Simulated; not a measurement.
# ScO, r2SCAN: a self-consistent calculation at fixed positions

Program: an electronic-structure code (development build), plane waves with its own PAW datasets. The cell is a known structure type with other elements put in, then strained and with its atoms displaced. It was generated, and needn't be a real material.

## Input

Lengths are in Å, energies in eV and positions fractional. Keys for the starting density, mixing and convergence are left out.

```yaml
crystal:
  lattice:
    - [-0.011648, 2.218656, 2.213834]
    - [2.201701, 0.003611, 2.198575]
    - [2.208529, 2.210225, -0.003217]
  atoms:
    - { symbol: Sc, position: [0.976873, 0.014146, 0.952797] }
    - { symbol: O, position: [0.517444, 0.487356, 0.543678] }
kpoints:
  mp_grid: { grid: [7, 7, 7], shift: [0.5, 0.0, 0.5] }
magnetization:
  spin_polarized: false
scf:
  occupations: { method: fermi_dirac }
  lower_state_search: "off"
hamiltonian:
  pseudopotentials: { kind: paw }
  xc: r2scan
basis:
  ecutwfc: 500
```

## Result

- Free energy: -2712.2697 eV per cell, -1356.1348 eV per atom (its zero depends on the PAW datasets)
- Energy extrapolated to zero smearing: -2712.2528 eV per cell
- Valence electrons: 17
- k-points at the start of the run: 172
- Spin: not polarised

Electrons near each atom are the smooth valence density's integral over a sphere (radii in Å: Sc 1.40, O 0.95). The spheres may overlap, only waves up to 11 Å⁻¹ are summed, and the values aren't ionic charges.

| Atom | Electrons |
|---|---|
| Sc 1 | 10.26 |
| O 2 | 5.83 |

Long-wave Fourier components of the smooth valence density, as the integral over the cell of the density times exp(-iG·r), in electrons:

| h k l | d, Å | Re | Im |
|---|---|---|---|
| 1 0 0 | 2.566 | 1.50 | 1.26 |
| 0 0 1 | 2.553 | 1.43 | 2.73 |
| 1 1 1 | 2.548 | 1.36 | 3.13 |
| 0 1 0 | 2.542 | 1.50 | -0.81 |
| 1 0 1 | 2.213 | 7.49 | 0.70 |
| 0 1 1 | 2.211 | 8.02 | 0.29 |
| 1 1 0 | 2.208 | 8.16 | 0.16 |
| 1 0 -1 | 1.569 | 4.60 | -0.06 |
| 2 1 1 | 1.567 | 4.14 | 0.43 |
| 1 -1 0 | 1.566 | 4.49 | 0.22 |
| 1 1 2 | 1.562 | 3.74 | 0.47 |
| 0 1 -1 | 1.559 | 4.25 | -0.27 |
| 1 2 1 | 1.556 | 4.43 | 0.23 |
| 2 0 1 | 1.338 | 0.29 | 1.58 |

This state isn't known to be the ground state.
